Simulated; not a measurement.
# Y6Cr6Cl24, a composed functional +U: a self-consistent calculation at fixed positions

Program: an electronic-structure code (development build), plane waves with its own PAW datasets. The cell is a slab in vacuum. It was generated, and needn't be a real material.

## Input

Lengths are in Å, energies in eV and positions fractional. Keys for the starting density, mixing and convergence are left out.

```yaml
crystal:
  lattice:
    - [7.64872, 0.0, 0.0]
    - [-2.106069, -7.377185, 0.0]
    - [0.0, 0.0, 33.5806969]
  atoms:
    - { symbol: "Y", position: [0.730385, 0.257494, 0.34363055] }
    - { symbol: "Y", position: [0.295038, 0.687875, 0.51729711] }
    - { symbol: "Y", position: [0.875923, 0.137155, 0.69984456] }
    - { symbol: "Y", position: [0.335006, 0.65274, 0.29684297] }
    - { symbol: "Y", position: [0.907961, 0.077908, 0.47678759] }
    - { symbol: "Y", position: [0.492943, 0.540211, 0.65239944] }
    - { symbol: Cr, position: [0.928938, 0.028742, 0.25312161] }
    - { symbol: Cr, position: [0.497334, 0.49065, 0.43389412] }
    - { symbol: Cr, position: [0.086828, 0.915169, 0.6095148] }
    - { symbol: Cr, position: [0.127329, 0.874839, 0.38948344] }
    - { symbol: Cr, position: [0.678763, 0.303065, 0.56793202] }
    - { symbol: Cr, position: [0.286116, 0.739399, 0.74687839] }
    - { symbol: Cl, position: [0.129755, 0.898314, 0.25901573] }
    - { symbol: Cl, position: [0.676714, 0.310593, 0.43682441] }
    - { symbol: Cl, position: [0.256438, 0.720333, 0.61440891] }
    - { symbol: Cl, position: [0.016356, 0.640931, 0.35636673] }
    - { symbol: Cl, position: [0.592823, 0.051111, 0.53405273] }
    - { symbol: Cl, position: [0.129121, 0.473824, 0.70979343] }
    - { symbol: Cl, position: [0.500286, 0.503539, 0.36775162] }
    - { symbol: Cl, position: [0.063306, 0.936913, 0.54456382] }
    - { symbol: Cl, position: [0.612204, 0.36833, 0.72871941] }
    - { symbol: Cl, position: [0.383492, 0.990597, 0.35892897] }
    - { symbol: Cl, position: [0.949945, 0.413093, 0.53797773] }
    - { symbol: Cl, position: [0.526341, 0.852807, 0.71979703] }
    - { symbol: Cl, position: [0.94277, 0.048746, 0.37892644] }
    - { symbol: Cl, position: [0.521126, 0.4744, 0.56355864] }
    - { symbol: Cl, position: [0.074312, 0.904578, 0.74017579] }
    - { symbol: Cl, position: [0.684604, 0.952379, 0.28852342] }
    - { symbol: Cl, position: [0.266124, 0.378638, 0.46220939] }
    - { symbol: Cl, position: [0.833883, 0.821293, 0.63812486] }
    - { symbol: Cl, position: [0.576644, 0.404618, 0.27205376] }
    - { symbol: Cl, position: [0.135488, 0.841859, 0.45200897] }
    - { symbol: Cl, position: [0.731884, 0.268459, 0.62791561] }
    - { symbol: Cl, position: [0.071689, 0.301148, 0.28099557] }
    - { symbol: Cl, position: [0.615488, 0.736229, 0.46115466] }
    - { symbol: Cl, position: [0.190018, 0.152564, 0.63902601] }
kpoints:
  mp_grid: { grid: [3, 3, 1], shift: [0.0, 0.5, 0.0] }
magnetization:
  spin_polarized: false
scf:
  occupations: { method: fermi_dirac }
  lower_state_search: "off"
hamiltonian:
  pseudopotentials: { kind: paw }
  xc:
    exchange: { pbe: { weight: 1.0, kappa: 1.004, mu: 0.1945 } }
    correlation: pbesol
  hubbard:
    projectors: all-electron-ortho-atomic
    sites: [{ species: Cr, l: d, u_eff: 3.17 }]
efield:
  axis: 3
  dipole_correction: true
  amplitude: 0.155
basis:
  ecutwfc: 420
```

## Result

- Free energy: -69199.1024 eV per cell, -1922.1973 eV per atom (its zero depends on the PAW datasets)
- Energy extrapolated to zero smearing: -69198.5679 eV per cell
- Valence electrons: 318
- k-points at the start of the run: 5
- Spin: not polarised

Electrons near each atom are the smooth valence density's integral over a sphere (radii in Å: Y 1.40, Cr 1.40, Cl 1.28). The spheres may overlap, only waves up to 11 Å⁻¹ are summed, and the values aren't ionic charges.

| Atom | Electrons |
|---|---|
| Y 1 | 8.58 |
| Y 2 | 8.65 |
| Y 3 | 8.58 |
| Y 4 | 8.59 |
| Y 5 | 8.64 |
| Y 6 | 8.59 |
| Cr 7 | 13.65 |
| Cr 8 | 14.27 |
| Cr 9 | 14.07 |
| Cr 10 | 14.02 |
| Cr 11 | 14.15 |
| Cr 12 | 13.44 |
| Cl 13 | 6.36 |
| Cl 14 | 6.29 |
| Cl 15 | 6.28 |
| Cl 16 | 6.36 |
| Cl 17 | 6.30 |
| Cl 18 | 6.23 |
| Cl 19 | 6.29 |
| Cl 20 | 6.31 |
| Cl 21 | 6.13 |
| Cl 22 | 6.31 |
| Cl 23 | 6.27 |
| Cl 24 | 6.40 |
| Cl 25 | 6.29 |
| Cl 26 | 6.43 |
| Cl 27 | 6.23 |
| Cl 28 | 6.32 |
| Cl 29 | 6.47 |
| Cl 30 | 6.36 |
| Cl 31 | 6.15 |
| Cl 32 | 6.36 |
| Cl 33 | 6.37 |
| Cl 34 | 6.26 |
| Cl 35 | 6.39 |
| Cl 36 | 6.40 |

Eigenvalues of the Hubbard occupation matrices (for one spin):

- Cr 7 3d: 0.09 0.12 0.45 0.92 0.96
- Cr 8 3d: 0.17 0.18 0.31 0.94 0.95
- Cr 9 3d: 0.15 0.18 0.28 0.95 0.96
- Cr 10 3d: 0.15 0.20 0.27 0.95 0.96
- Cr 11 3d: 0.16 0.17 0.30 0.95 0.96
- Cr 12 3d: 0.07 0.10 0.41 0.95 0.97

Long-wave Fourier components of the smooth valence density, as its integral over the cell times exp(-iG·r), in electrons:

| h k l | d, Å | Re | Im |
|---|---|---|---|
| 0 0 1 | 33.581 | -187 | -1.52 |
| 0 0 2 | 16.790 | -19.7 | 0.43 |
| 0 0 3 | 11.194 | 55.3 | 1.62 |
| 0 0 4 | 8.395 | 18.9 | -1.54 |
| 0 1 0 | 7.377 | 15.9 | 11.4 |
| 1 0 0 | 7.355 | 9.67 | -9.26 |
| 0 1 1 | 7.205 | -9.19 | -9.71 |
| 0 1 -1 | 7.205 | 8.84 | 8.41 |
| 1 0 1 | 7.185 | 9.37 | -6.52 |
| 1 0 -1 | 7.185 | -6.67 | 7.75 |
| 0 1 2 | 6.754 | -24.5 | -13.5 |
| 0 1 -2 | 6.754 | -10.5 | -7.69 |
| 1 0 2 | 6.737 | -6.77 | 1.70 |
| 1 0 -2 | 6.737 | -20.7 | 15.1 |

This state isn't known to be the ground state.
